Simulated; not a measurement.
# Lu4Ru4B8, PBE: a self-consistent calculation at fixed positions

Program: an electronic-structure code (development build), plane waves with its own PAW datasets. The cell matches entry 1510751 of the Crystallography Open Database, at 0.990 times its volume per atom.

## Input

Lengths are in Å, energies in eV and positions fractional. Keys for the starting density, mixing and convergence are left out.

```yaml
crystal:
  lattice:
    - [5.78940769, 0.0, 0.0]
    - [0.0, 5.21136389, 0.0]
    - [0.0, 0.0, 6.26280563]
  atoms:
    - { symbol: Lu, position: [0.0105, 0.25, 0.1648], spin: 0.0 }
    - { symbol: Lu, position: [0.4895, 0.75, 0.6648], spin: 0.0 }
    - { symbol: Lu, position: [0.5105, 0.25, 0.3352], spin: 0.0 }
    - { symbol: Lu, position: [0.9895, 0.75, 0.8352], spin: 0.0 }
    - { symbol: Ru, position: [0.1816, 0.25, 0.6824], spin: -2.0 }
    - { symbol: Ru, position: [0.3184, 0.75, 0.1824], spin: -2.0 }
    - { symbol: Ru, position: [0.6816, 0.25, 0.8176], spin: 2.0 }
    - { symbol: Ru, position: [0.8184, 0.75, 0.3176], spin: -2.0 }
    - { symbol: B, position: [0.358, 0.084, 0.964], spin: 0.0 }
    - { symbol: B, position: [0.142, 0.916, 0.464], spin: 0.0 }
    - { symbol: B, position: [0.858, 0.416, 0.536], spin: 0.0 }
    - { symbol: B, position: [0.642, 0.584, 0.036], spin: 0.0 }
    - { symbol: B, position: [0.642, 0.916, 0.036], spin: 0.0 }
    - { symbol: B, position: [0.858, 0.084, 0.536], spin: 0.0 }
    - { symbol: B, position: [0.142, 0.584, 0.464], spin: 0.0 }
    - { symbol: B, position: [0.358, 0.416, 0.964], spin: 0.0 }
kpoints:
  mp_grid: { grid: [3, 4, 3], shift: [0.0, 0.0, 0.5] }
magnetization:
  spin_polarized: true
scf:
  occupations: { method: cold, width: 0.0542 }
hamiltonian:
  pseudopotentials: { kind: paw }
  xc: pbe
basis:
  ecutwfc: 420
```

## Result

- Free energy: -83701.9054 eV per cell, -5231.3691 eV per atom (its zero depends on the PAW datasets)
- Energy extrapolated to zero smearing: -83701.9050 eV per cell
- Valence electrons: 188
- k-points at the start of the run: 15
- Spin: collinear, with every site's spin moment under 0.01 μB

Electrons near each atom are the smooth valence density's integral over a sphere (radii in Å: Lu 1.40, Ru 1.40, B 1.15). The spheres may overlap, only waves up to 11 Å⁻¹ are summed, and the values aren't ionic charges.

| Atom | Electrons |
|---|---|
| Lu 1 | 23.17 |
| Lu 2 | 23.17 |
| Lu 3 | 23.17 |
| Lu 4 | 23.17 |
| Ru 5 | 15.54 |
| Ru 6 | 15.54 |
| Ru 7 | 15.54 |
| Ru 8 | 15.54 |
| B 9 | 3.22 |
| B 10 | 3.22 |
| B 11 | 3.22 |
| B 12 | 3.22 |
| B 13 | 3.22 |
| B 14 | 3.22 |
| B 15 | 3.22 |
| B 16 | 3.22 |

Long-wave Fourier components of the smooth valence density, as its integral over the cell times exp(-iG·r), in electrons:

| h k l | d, Å | Re | Im |
|---|---|---|---|
| 1 0 1 | 4.251 | 22.9 | 0.00 |
| 1 0 -1 | 4.251 | 22.9 | 0.00 |
| 0 1 1 | 4.006 | -23.1 | 0.00 |
| 0 1 -1 | 4.006 | 23.1 | 0.00 |
| 1 1 1 | 3.294 | 8.26 | 0.00 |
| 1 1 -1 | 3.294 | 8.26 | 0.00 |
| 1 -1 1 | 3.294 | -8.26 | 0.00 |
| 1 -1 -1 | 3.294 | -8.26 | 0.00 |
| 0 0 2 | 3.131 | -49.6 | 0.00 |
| 2 0 0 | 2.895 | 39.9 | 0.00 |
| 1 0 2 | 2.754 | -24.9 | 0.00 |
| 1 0 -2 | 2.754 | 24.9 | 0.00 |
| 2 0 1 | 2.628 | 14.3 | 0.00 |
| 2 0 -1 | 2.628 | -14.3 | 0.00 |

This state isn't known to be the ground state.
